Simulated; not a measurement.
# La4Pb2Zn10, PBEsol: a self-consistent calculation at fixed positions

Program: an electronic-structure code (development build), plane waves with its own PAW datasets. The cell is strained, with displaced atoms. It was generated, and needn't be a real material.

## Input

Lengths are in Å, energies in eV and positions fractional. Keys for the starting density, mixing and convergence are left out.

```yaml
crystal:
  lattice:
    - [4.626909, 0.032956, -0.037939]
    - [2.252544, -8.464235, -0.01055]
    - [0.076394, 0.009173, -9.271784]
  atoms:
    - { symbol: La, position: [0.812453, 0.423207, 0.736775] }
    - { symbol: La, position: [0.147984, 0.602431, 0.261683] }
    - { symbol: La, position: [0.99512, 0.988388, 0.012077] }
    - { symbol: La, position: [0.964572, 0.990934, 0.490514] }
    - { symbol: Pb, position: [0.483671, 0.112617, 0.747149] }
    - { symbol: Pb, position: [0.535642, 0.89868, 0.249823] }
    - { symbol: Zn, position: [0.245516, 0.652914, 0.877022] }
    - { symbol: Zn, position: [0.839546, 0.36044, 0.399279] }
    - { symbol: Zn, position: [0.86487, 0.404579, 0.062061] }
    - { symbol: Zn, position: [0.186612, 0.625567, 0.621856] }
    - { symbol: Zn, position: [0.361894, 0.331008, 0.988239] }
    - { symbol: Zn, position: [0.66055, 0.68613, 0.475697] }
    - { symbol: Zn, position: [0.64816, 0.662409, 0.016866] }
    - { symbol: Zn, position: [0.325809, 0.306635, 0.53212] }
    - { symbol: Zn, position: [0.63447, 0.766435, 0.779087] }
    - { symbol: Zn, position: [0.311716, 0.208783, 0.260588] }
kpoints:
  mp_grid: { grid: [4, 2, 2], shift: [0.5, 0.0, 0.5] }
magnetization:
  spin_polarized: false
scf:
  occupations: { method: fermi_dirac }
  lower_state_search: "off"
hamiltonian:
  pseudopotentials: { kind: paw }
  xc: pbesol
basis:
  ecutwfc: 420
```

## Result

- Free energy: -80968.0358 eV per cell, -5060.5022 eV per atom (its zero depends on the PAW datasets)
- Energy extrapolated to zero smearing: -80967.8846 eV per cell
- Valence electrons: 192
- k-points at the start of the run: 8
- Spin: not polarised

Electrons near each atom are the smooth valence density's integral over a sphere (radii in Å: La 1.40, Pb 1.40, Zn 1.40). The spheres may overlap, only waves up to 11 Å⁻¹ are summed, and the values aren't ionic charges.

| Atom | Electrons |
|---|---|
| La 1 | 8.27 |
| La 2 | 8.21 |
| La 3 | 8.15 |
| La 4 | 8.16 |
| Pb 5 | 12.19 |
| Pb 6 | 12.26 |
| Zn 7 | 11.44 |
| Zn 8 | 11.23 |
| Zn 9 | 11.43 |
| Zn 10 | 11.33 |
| Zn 11 | 11.25 |
| Zn 12 | 11.25 |
| Zn 13 | 11.53 |
| Zn 14 | 11.34 |
| Zn 15 | 11.29 |
| Zn 16 | 11.20 |

Long-wave Fourier components of the smooth valence density, as its integral over the cell times exp(-iG·r), in electrons:

| h k l | d, Å | Re | Im |
|---|---|---|---|
| 0 0 1 | 9.271 | 1.14 | 3.53 |
| 0 1 0 | 8.480 | -24.2 | 3.92 |
| 0 1 -1 | 6.263 | 7.24 | 10.8 |
| 0 1 1 | 6.252 | -14.7 | -1.49 |
| 0 0 2 | 4.635 | 9.31 | 5.19 |
| 1 0 0 | 4.479 | -17.4 | -1.31 |
| 1 1 0 | 4.447 | -28.4 | -5.30 |
| 0 2 0 | 4.240 | -21.6 | -3.72 |
| 0 1 -2 | 4.071 | -16.6 | -7.02 |
| 0 1 2 | 4.064 | -25.6 | -3.07 |
| 1 0 1 | 4.059 | -2.67 | -6.63 |
| 1 1 1 | 4.034 | -10.4 | 3.77 |
| 1 0 -1 | 4.008 | -6.23 | 8.58 |
| 1 1 -1 | 3.986 | 17.9 | -13.8 |

This state isn't known to be the ground state.
